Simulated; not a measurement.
# P3NiHf2, r2SCAN: a self-consistent calculation at fixed positions

Program: an electronic-structure code (development build), plane waves with its own PAW datasets. The cell is a known structure type with other elements put in, then strained and with its atoms displaced. It was generated, and needn't be a real material.

## Input

Lengths are in Å, energies in eV and positions fractional. Keys for the starting density, mixing and convergence are left out.

```yaml
crystal:
  lattice:
    - [3.561583, -0.0084, -0.000886]
    - [-0.0084, 3.555327, -0.018615]
    - [-0.001941, -0.040796, 7.681268]
  atoms:
    - { symbol: P, position: [0.546494, 0.437617, 0.011872] }
    - { symbol: Ni, position: [0.933552, 0.030761, 0.010776] }
    - { symbol: Hf, position: [0.000873, 0.506747, 0.753561] }
    - { symbol: Hf, position: [0.484705, 0.009632, 0.253038] }
    - { symbol: P, position: [0.00443, 0.523167, 0.394507] }
    - { symbol: P, position: [0.488204, 0.976367, 0.621656] }
kpoints:
  mp_grid: { grid: [5, 5, 3], shift: [0.5, 0.0, 0.0] }
magnetization:
  spin_polarized: true
  magnetic_field: 3.43
scf:
  occupations: { method: gaussian, width: 0.0151 }
hamiltonian:
  pseudopotentials: { kind: paw }
  xc: r2scan
basis:
  ecutwfc: 500
```

## Result

- Free energy: -39592.8262 eV per cell, -6598.8044 eV per atom (its zero depends on the PAW datasets)
- Energy extrapolated to zero smearing: -39592.8261 eV per cell
- Valence electrons: 85
- k-points at the start of the run: 38
- Spin: collinear
- Total spin moment of the cell: about 0.1 μB

Electrons near each atom are the smooth valence density's integral over a sphere (radii in Å: P 1.39, Ni 1.38, Hf 1.40). The spheres may overlap, only waves up to 11 Å⁻¹ are summed, and the values aren't ionic charges. The spin moments are the program's own, from other spheres that don't overlap.

| Atom | Electrons | Spin moment, μB |
|---|---|---|
| P 1 | 5.28 | 0.01 |
| Ni 2 | 18.21 | 0.08 |
| Hf 3 | 24.08 | 0.00 |
| Hf 4 | 24.18 | 0.01 |
| P 5 | 4.57 | 0.00 |
| P 6 | 4.60 | 0.01 |

Long-wave Fourier components of the smooth valence density, as its integral over the cell times exp(-iG·r), in electrons:

| h k l | d, Å | Re | Im |
|---|---|---|---|
| 0 0 1 | 7.681 | 15.0 | -1.16 |
| 0 0 2 | 3.841 | -21.6 | -0.88 |
| 1 0 0 | 3.562 | 11.1 | 4.50 |
| 0 1 0 | 3.555 | 12.1 | -3.44 |
| 0 1 -1 | 3.239 | 13.5 | 30.5 |
| 1 0 -1 | 3.232 | 12.6 | -26.3 |
| 1 0 1 | 3.230 | 10.3 | 39.4 |
| 0 1 1 | 3.213 | 9.10 | -38.3 |
| 0 1 -2 | 2.623 | 11.4 | 1.46 |
| 1 0 -2 | 2.612 | 9.73 | 5.89 |
| 1 0 2 | 2.611 | 11.2 | 8.31 |
| 0 1 2 | 2.595 | 10.5 | -6.65 |
| 0 0 3 | 2.560 | 14.6 | -3.00 |
| 1 -1 0 | 2.522 | -21.5 | 3.46 |

This state isn't known to be the ground state.
